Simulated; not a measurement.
# Rb3Cl6Sc, a composed functional: a self-consistent calculation at fixed positions

Program: an electronic-structure code (development build), plane waves with its own PAW datasets. The cell matches entry 7700433 of the Crystallography Open Database, at 1.047 times its volume per atom.

## Input

Lengths are in Å, energies in eV and positions fractional. Keys for the starting density, mixing and convergence are left out.

```yaml
crystal:
  lattice:
    - [0.0, 5.426502, 5.426502]
    - [5.426502, 0.0, 5.426502]
    - [5.426502, 5.426502, 0.0]
  atoms:
    - { symbol: Rb, position: [0.25, 0.25, 0.25] }
    - { symbol: Rb, position: [0.75, 0.75, 0.75] }
    - { symbol: Rb, position: [0.5, 0.5, 0.5] }
    - { symbol: Cl, position: [0.2299, 0.7701, 0.7701] }
    - { symbol: Cl, position: [0.7701, 0.2299, 0.7701] }
    - { symbol: Cl, position: [0.7701, 0.2299, 0.2299] }
    - { symbol: Cl, position: [0.2299, 0.7701, 0.2299] }
    - { symbol: Cl, position: [0.7701, 0.7701, 0.2299] }
    - { symbol: Cl, position: [0.2299, 0.2299, 0.7701] }
    - { symbol: Sc, position: [0.0, 0.0, 0.0] }
kpoints:
  mp_grid: { grid: [2, 2, 2], shift: [0, 0, 0] }
magnetization:
  spin_polarized: false
scf:
  occupations: { method: fermi_dirac }
hamiltonian:
  pseudopotentials: { kind: paw }
  xc: { exchange: pbesol, correlation: pbesol, exx: { coeff: 0.236 } }
basis:
  ecutwfc: 420
```

## Result

The hybrid ran on the mesh above. Its free energy and density were then corrected to a 3×3×3 mesh, by adding the change that a PBEsol run showed between the two meshes.

- Free energy: -18237.9280 eV per cell, -1823.7928 eV per atom (its zero depends on the PAW datasets)
- Valence electrons: 80
- k-points at the start of the run: 3
- Spin: not polarised

Electrons near each atom are the smooth valence density's integral over a sphere (radii in Å: Rb 1.40, Cl 1.28, Sc 1.40). The spheres may overlap, only waves up to 11 Å⁻¹ are summed, and the values aren't ionic charges.

| Atom | Electrons |
|---|---|
| Rb 1 | 7.42 |
| Rb 2 | 7.42 |
| Rb 3 | 7.55 |
| Cl 4 | 6.25 |
| Cl 5 | 6.25 |
| Cl 6 | 6.25 |
| Cl 7 | 6.25 |
| Cl 8 | 6.25 |
| Cl 9 | 6.25 |
| Sc 10 | 9.49 |

Long-wave Fourier components of the smooth valence density, as its integral over the cell times exp(-iG·r), in electrons:

| h k l | d, Å | Re | Im |
|---|---|---|---|
| 1 1 1 | 6.266 | 6.55 | 0.00 |
| 0 0 1 | 6.266 | 6.55 | 0.00 |
| 0 1 0 | 6.266 | 6.55 | 0.00 |
| 1 0 0 | 6.266 | 6.55 | 0.00 |
| 0 1 1 | 5.426 | 14.1 | 0.00 |
| 1 0 1 | 5.426 | 14.1 | 0.00 |
| 1 1 0 | 5.426 | 14.1 | 0.00 |
| 1 1 2 | 3.837 | 14.7 | 0.00 |
| 1 2 1 | 3.837 | 14.7 | 0.00 |
| 1 -1 0 | 3.837 | 14.7 | 0.00 |
| 2 1 1 | 3.837 | 14.7 | 0.00 |
| 0 1 -1 | 3.837 | 14.7 | 0.00 |
| 1 0 -1 | 3.837 | 14.7 | 0.00 |
| 0 1 2 | 3.272 | 0.98 | 0.00 |

This state isn't known to be the ground state.
